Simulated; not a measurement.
# O2Bi2F2Ca2, a composed functional: a self-consistent calculation at fixed positions

Program: an electronic-structure code (development build), plane waves with its own PAW datasets. The cell is strained, with displaced atoms. It was generated, and needn't be a real material.

## Input

Lengths are in Å, energies in eV and positions fractional. Keys for the starting density, mixing and convergence are left out.

```yaml
crystal:
  lattice:
    - [2.627072, 2.653188, -0.008408]
    - [2.700306, -2.726423, -0.05247]
    - [0.154351, -0.111717, -13.59034]
  atoms:
    - { symbol: O, position: [0.236421, 0.244456, 0.008452] }
    - { symbol: O, position: [0.689424, 0.775089, 0.972303] }
    - { symbol: Bi, position: [0.275125, 0.769655, 0.885787] }
    - { symbol: Bi, position: [0.703698, 0.212245, 0.090338] }
    - { symbol: F, position: [0.192659, 0.266356, 0.500492] }
    - { symbol: F, position: [0.76697, 0.722056, 0.513659] }
    - { symbol: Ca, position: [0.256138, 0.788847, 0.628537] }
    - { symbol: Ca, position: [0.816115, 0.277241, 0.397948] }
kpoints:
  mp_grid: { grid: [5, 5, 2], shift: [0.0, 0.5, 0.5] }
magnetization:
  spin_polarized: false
scf:
  occupations: { method: fermi_dirac }
  lower_state_search: "off"
hamiltonian:
  pseudopotentials: { kind: paw }
  xc: { exchange: r2scan, correlation: pbe }
basis:
  ecutwfc: 500
```

## Result

- Free energy: -31220.4899 eV per cell, -3902.5612 eV per atom (its zero depends on the PAW datasets)
- Energy extrapolated to zero smearing: -31220.4553 eV per cell
- Valence electrons: 76
- k-points at the start of the run: 25
- Spin: not polarised

Electrons near each atom are the smooth valence density's integral over a sphere (radii in Å: O 0.95, Bi 1.40, F 0.96, Ca 1.40). The spheres may overlap, only waves up to 11 Å⁻¹ are summed, and the values aren't ionic charges.

| Atom | Electrons |
|---|---|
| O 1 | 5.72 |
| O 2 | 5.77 |
| Bi 3 | 12.81 |
| Bi 4 | 12.70 |
| F 5 | 6.79 |
| F 6 | 6.76 |
| Ca 7 | 8.27 |
| Ca 8 | 8.51 |

Long-wave Fourier components of the smooth valence density, as its integral over the cell times exp(-iG·r), in electrons:

| h k l | d, Å | Re | Im |
|---|---|---|---|
| 0 0 1 | 13.586 | 6.68 | 4.25 |
| 0 0 2 | 6.793 | 33.4 | 0.93 |
| 0 0 3 | 4.529 | -2.31 | -0.27 |
| 0 1 0 | 3.836 | 3.18 | -0.01 |
| 1 0 0 | 3.733 | -0.48 | -0.79 |
| 0 1 1 | 3.719 | -15.7 | 1.46 |
| 0 1 -1 | 3.665 | 25.8 | -1.31 |
| 1 0 1 | 3.604 | 7.87 | -1.93 |
| 1 0 -1 | 3.596 | -26.5 | 1.06 |
| 0 0 4 | 3.397 | -5.25 | -0.55 |
| 0 1 2 | 3.380 | -5.97 | -7.66 |
| 0 1 -2 | 3.302 | 5.58 | -1.98 |
| 1 0 2 | 3.278 | 4.70 | 6.55 |
| 1 0 -2 | 3.265 | -2.71 | 1.11 |

This state isn't known to be the ground state.
